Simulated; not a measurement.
# LuO6RuBa2, a composed functional: a self-consistent calculation at fixed positions

Program: an electronic-structure code (development build), plane waves with its own PAW datasets. The cell is a slab in vacuum. It was generated, and needn't be a real material.

## Input

Lengths are in Å, energies in eV and positions fractional. Keys for the starting density, mixing and convergence are left out.

```yaml
crystal:
  lattice:
    - [5.801145, 0.0, 0.0]
    - [-0.11401, -8.430732, 0.0]
    - [0.0, 0.0, 18.60127811]
  atoms:
    - { symbol: Lu, position: [0.628209, 0.367659, 0.53926772] }
    - { symbol: O, position: [0.373688, 0.876244, 0.46488476] }
    - { symbol: O, position: [0.622779, 0.639915, 0.53944169] }
    - { symbol: O, position: [0.358191, 0.382498, 0.45695785] }
    - { symbol: O, position: [0.625141, 0.117697, 0.53980734] }
    - { symbol: O, position: [0.876589, 0.381161, 0.45816744] }
    - { symbol: O, position: [0.846958, 0.883449, 0.46287487] }
    - { symbol: Ru, position: [0.621488, 0.879881, 0.54304215] }
    - { symbol: Ba, position: [0.136393, 0.627515, 0.54104583] }
    - { symbol: Ba, position: [0.109425, 0.121372, 0.53738286] }
kpoints:
  mp_grid: { grid: [3, 2, 1], shift: [0.0, 0.5, 0.0] }
magnetization:
  spin_polarized: true
scf:
  occupations: { method: fermi_dirac }
hamiltonian:
  pseudopotentials: { kind: paw }
  xc: { exchange: { b88: 0.79, rpw86: 0.21 }, correlation: pbesol }
efield:
  axis: 3
  dipole_correction: true
  amplitude: 0.104
basis:
  ecutwfc: 420
```

## Result

- Free energy: -36101.7654 eV per cell, -3610.1765 eV per atom (its zero depends on the PAW datasets)
- Energy extrapolated to zero smearing: -36101.6847 eV per cell
- Valence electrons: 97
- k-points at the start of the run: 3
- Spin: collinear
- Total spin moment of the cell: about 3.3 μB

Electrons near each atom are the smooth valence density's integral over a sphere (radii in Å: Lu 1.40, O 0.95, Ru 1.40, Ba 1.40). The spheres may overlap, only waves up to 11 Å⁻¹ are summed, and the values aren't ionic charges. The spin moments are the program's own, from other spheres that don't overlap.

| Atom | Electrons | Spin moment, μB |
|---|---|---|
| Lu 1 | 23.23 | 0.00 |
| O 2 | 5.39 | 0.24 |
| O 3 | 5.57 | 0.17 |
| O 4 | 5.40 | 0.35 |
| O 5 | 5.64 | 0.13 |
| O 6 | 5.44 | 0.26 |
| O 7 | 5.40 | 0.29 |
| Ru 8 | 15.14 | 1.23 |
| Ba 9 | 7.32 | 0.00 |
| Ba 10 | 7.33 | 0.00 |

Long-wave Fourier components of the smooth valence density, as its integral over the cell times exp(-iG·r), in electrons:

| h k l | d, Å | Re | Im |
|---|---|---|---|
| 0 0 1 | 18.601 | -92.5 | 11.6 |
| 0 0 2 | 9.301 | 80.1 | -21.1 |
| 0 1 0 | 8.431 | -4.43 | -6.38 |
| 0 1 1 | 7.679 | 5.09 | 5.73 |
| 0 1 -1 | 7.679 | 3.41 | 6.63 |
| 0 1 2 | 6.246 | -5.49 | -4.60 |
| 0 1 -2 | 6.246 | -1.98 | -6.57 |
| 0 0 3 | 6.200 | -62.2 | 27.3 |
| 1 0 0 | 5.801 | -23.6 | 23.8 |
| 1 0 1 | 5.538 | 16.6 | -28.8 |
| 1 0 -1 | 5.538 | 28.6 | -16.9 |
| 0 1 3 | 4.995 | 5.70 | 2.97 |
| 0 1 -3 | 4.995 | 0.14 | 6.28 |
| 1 0 2 | 4.922 | -8.65 | 31.5 |

This state isn't known to be the ground state.
